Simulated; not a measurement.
# Sn4Te4, PBE: a self-consistent calculation at fixed positions

Program: an electronic-structure code (development build), plane waves with its own PAW datasets. The cell is strained, with displaced atoms. It was generated, and needn't be a real material.

## Input

Lengths are in Å, energies in eV and positions fractional. Keys for the starting density, mixing and convergence are left out.

```yaml
crystal:
  lattice:
    - [-3.28442, 6.431052, 3.187223]
    - [3.239211, -3.302159, 6.502503]
    - [3.224918, 3.206193, -0.040836]
  atoms:
    - { symbol: Sn, position: [0.009538, 0.010399, 0.99165] }
    - { symbol: Sn, position: [0.00305, 0.519415, 0.495575] }
    - { symbol: Sn, position: [0.507341, 0.75868, 0.737314] }
    - { symbol: Sn, position: [0.518639, 0.247257, 0.197633] }
    - { symbol: Te, position: [0.231561, 0.363197, 0.889775] }
    - { symbol: Te, position: [0.244487, 0.868819, 0.383198] }
    - { symbol: Te, position: [0.712386, 0.110387, 0.606722] }
    - { symbol: Te, position: [0.733327, 0.638327, 0.096154] }
kpoints:
  mp_grid: { grid: [3, 3, 4], shift: [0.5, 0.0, 0.0] }
magnetization:
  spin_polarized: false
scf:
  occupations: { method: fermi_dirac }
  lower_state_search: "off"
hamiltonian:
  pseudopotentials: { kind: paw }
  xc: pbe
basis:
  ecutwfc: 420
```

## Result

- Free energy: -52018.7280 eV per cell, -6502.3410 eV per atom (its zero depends on the PAW datasets)
- Energy extrapolated to zero smearing: -52018.7193 eV per cell
- Valence electrons: 120
- k-points at the start of the run: 19
- Spin: not polarised

Electrons near each atom are the smooth valence density's integral over a sphere (radii in Å: Sn 1.40, Te 1.40). The spheres may overlap, only waves up to 11 Å⁻¹ are summed, and the values aren't ionic charges.

| Atom | Electrons |
|---|---|
| Sn 1 | 12.01 |
| Sn 2 | 11.99 |
| Sn 3 | 12.06 |
| Sn 4 | 12.03 |
| Te 5 | 14.06 |
| Te 6 | 14.07 |
| Te 7 | 14.10 |
| Te 8 | 14.07 |

Long-wave Fourier components of the smooth valence density, as its integral over the cell times exp(-iG·r), in electrons:

| h k l | d, Å | Re | Im |
|---|---|---|---|
| 0 1 0 | 7.848 | 3.13 | 2.17 |
| 1 0 0 | 7.462 | -2.65 | 0.65 |
| 1 -1 0 | 5.974 | -1.68 | -0.09 |
| 1 1 0 | 4.977 | -4.14 | 1.24 |
| 0 0 1 | 4.368 | 3.33 | 1.06 |
| 1 0 1 | 4.331 | -0.77 | -0.41 |
| 0 2 0 | 3.924 | -2.73 | -2.69 |
| 1 -1 1 | 3.902 | 8.37 | 0.19 |
| 0 1 1 | 3.883 | -3.28 | -4.84 |
| 1 -2 0 | 3.765 | -6.33 | -0.80 |
| 0 1 -1 | 3.754 | -6.46 | -6.43 |
| 2 0 0 | 3.731 | -4.89 | -15.2 |
| 1 1 1 | 3.691 | -5.22 | -8.03 |
| 2 -1 0 | 3.634 | 3.75 | -0.92 |

This state isn't known to be the ground state.
